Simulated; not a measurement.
# Mn2YbSb2, PBE: a self-consistent calculation at fixed positions

Program: an electronic-structure code (development build), plane waves with its own PAW datasets. The cell is a crystal's, with a point defect. It was generated, and needn't be a real material.

## Input

Lengths are in Å, energies in eV and positions fractional. Keys for the starting density, mixing and convergence are left out.

```yaml
crystal:
  lattice:
    - [4.655021, -0.212225, -0.025392]
    - [-2.511303, 4.012086, -0.070778]
    - [-0.041772, -0.158564, 7.84053]
  atoms:
    - { symbol: Mn, position: [0.075808, 0.031822, 0.990481] }
    - { symbol: Yb, position: [0.286967, 0.628495, 0.619488] }
    - { symbol: Mn, position: [0.679231, 0.391029, 0.422878] }
    - { symbol: Sb, position: [0.381776, 0.733211, 0.270367] }
    - { symbol: Sb, position: [0.669913, 0.346298, 0.738868] }
kpoints:
  mp_grid: { grid: [5, 5, 3], shift: [0.5, 0.0, 0.0] }
magnetization:
  spin_polarized: false
scf:
  occupations: { method: fermi_dirac }
  lower_state_search: "off"
hamiltonian:
  pseudopotentials: { kind: paw }
  xc: pbe
basis:
  ecutwfc: 420
```

## Result

- Free energy: -34555.4409 eV per cell, -6911.0882 eV per atom (its zero depends on the PAW datasets)
- Energy extrapolated to zero smearing: -34555.1564 eV per cell
- Valence electrons: 84
- k-points at the start of the run: 38
- Spin: not polarised

Electrons near each atom are the smooth valence density's integral over a sphere (radii in Å: Mn 1.40, Yb 1.40, Sb 1.40). The spheres may overlap, only waves up to 11 Å⁻¹ are summed, and the values aren't ionic charges.

| Atom | Electrons |
|---|---|
| Mn 1 | 13.70 |
| Yb 2 | 22.28 |
| Mn 3 | 14.28 |
| Sb 4 | 13.04 |
| Sb 5 | 13.34 |

Long-wave Fourier components of the smooth valence density, as the integral over the cell of the density times exp(-iG·r), in electrons:

| h k l | d, Å | Re | Im |
|---|---|---|---|
| 0 0 1 | 7.835 | -17.5 | 9.63 |
| 1 -1 0 | 4.158 | -13.3 | -0.13 |
| 0 0 2 | 3.917 | -1.09 | -6.23 |
| 0 1 0 | 3.891 | -17.8 | 5.46 |
| 1 0 0 | 3.832 | -11.8 | -10.7 |
| 1 -1 1 | 3.689 | 23.9 | -8.15 |
| 1 -1 -1 | 3.658 | 19.8 | -1.46 |
| 0 1 -1 | 3.545 | 22.3 | 2.35 |
| 1 0 -1 | 3.487 | 17.0 | -3.85 |
| 0 1 1 | 3.428 | 33.9 | -14.2 |
| 1 0 1 | 3.399 | 19.8 | 1.25 |
| 1 -1 2 | 2.866 | 35.1 | 0.74 |
| 1 -1 -2 | 2.837 | -2.64 | -13.5 |
| 0 1 -2 | 2.821 | -3.70 | -12.2 |

This state isn't known to be the ground state. Spin polarisation was switched off, and a magnetic state may lie much lower.
